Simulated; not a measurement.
# Sb2Ho6Fe, PBE: a self-consistent calculation at fixed positions

Program: an electronic-structure code (development build), plane waves with its own PAW datasets. The cell is disordered. It was generated, and needn't be a real material.

## Input

Lengths are in Å, energies in eV and positions fractional. Keys for the starting density, mixing and convergence are left out.

```yaml
crystal:
  lattice:
    - [6.429749, -0.989529, 0.567103]
    - [0.895857, 7.181656, -0.139127]
    - [0.088175, 1.168009, 5.657161]
  atoms:
    - { symbol: Sb, position: [0.966971, 0.48908, 0.69346] }
    - { symbol: Sb, position: [0.192158, 0.425205, 0.307556] }
    - { symbol: Ho, position: [0.323433, 0.702102, 0.860764] }
    - { symbol: Ho, position: [0.160122, 0.933973, 0.349188] }
    - { symbol: Ho, position: [0.844861, 0.851886, 0.839282] }
    - { symbol: Fe, position: [0.628963, 0.401451, 0.983776] }
    - { symbol: Ho, position: [0.576485, 0.678632, 0.34716] }
    - { symbol: Ho, position: [0.241998, 0.160771, 0.791763] }
    - { symbol: Ho, position: [0.696033, 0.229434, 0.480292] }
kpoints:
  mp_grid: { grid: [3, 3, 3], shift: [0.5, 0.5, 0.5] }
magnetization:
  spin_polarized: false
scf:
  occupations: { method: fermi_dirac }
  lower_state_search: "off"
hamiltonian:
  pseudopotentials: { kind: paw }
  xc: pbe
basis:
  ecutwfc: 420
```

## Result

- Free energy: -85350.6602 eV per cell, -9483.4067 eV per atom (its zero depends on the PAW datasets)
- Energy extrapolated to zero smearing: -85348.6237 eV per cell
- Valence electrons: 172
- k-points at the start of the run: 14
- Spin: not polarised

Electrons near each atom are the smooth valence density's integral over a sphere (radii in Å: Sb 1.40, Ho 1.40, Fe 1.40). The spheres may overlap, only waves up to 11 Å⁻¹ are summed, and the values aren't ionic charges.

| Atom | Electrons |
|---|---|
| Sb 1 | 13.34 |
| Sb 2 | 13.19 |
| Ho 3 | 19.05 |
| Ho 4 | 18.97 |
| Ho 5 | 19.00 |
| Fe 6 | 15.26 |
| Ho 7 | 18.98 |
| Ho 8 | 19.00 |
| Ho 9 | 18.95 |

Long-wave Fourier components of the smooth valence density, as its integral over the cell times exp(-iG·r), in electrons:

| h k l | d, Å | Re | Im |
|---|---|---|---|
| 0 1 0 | 7.109 | -10.1 | 7.60 |
| 1 0 0 | 6.508 | -2.38 | -8.37 |
| 0 0 1 | 5.662 | -7.40 | 16.5 |
| 1 -1 0 | 4.908 | 10.7 | -9.69 |
| 0 1 1 | 4.896 | -3.50 | 16.7 |
| 1 1 0 | 4.699 | 19.7 | -13.2 |
| 1 0 1 | 4.443 | -6.05 | 8.86 |
| 1 0 -1 | 4.119 | -4.92 | -19.3 |
| 0 1 -1 | 4.074 | -8.30 | 7.27 |
| 1 1 1 | 3.982 | -9.75 | -10.9 |
| 1 -1 -1 | 3.847 | 10.4 | -0.48 |
| 1 -1 1 | 3.585 | 21.2 | -6.65 |
| 0 2 0 | 3.554 | -16.8 | 9.25 |
| 1 1 -1 | 3.336 | 12.2 | 22.9 |

This state isn't known to be the ground state.
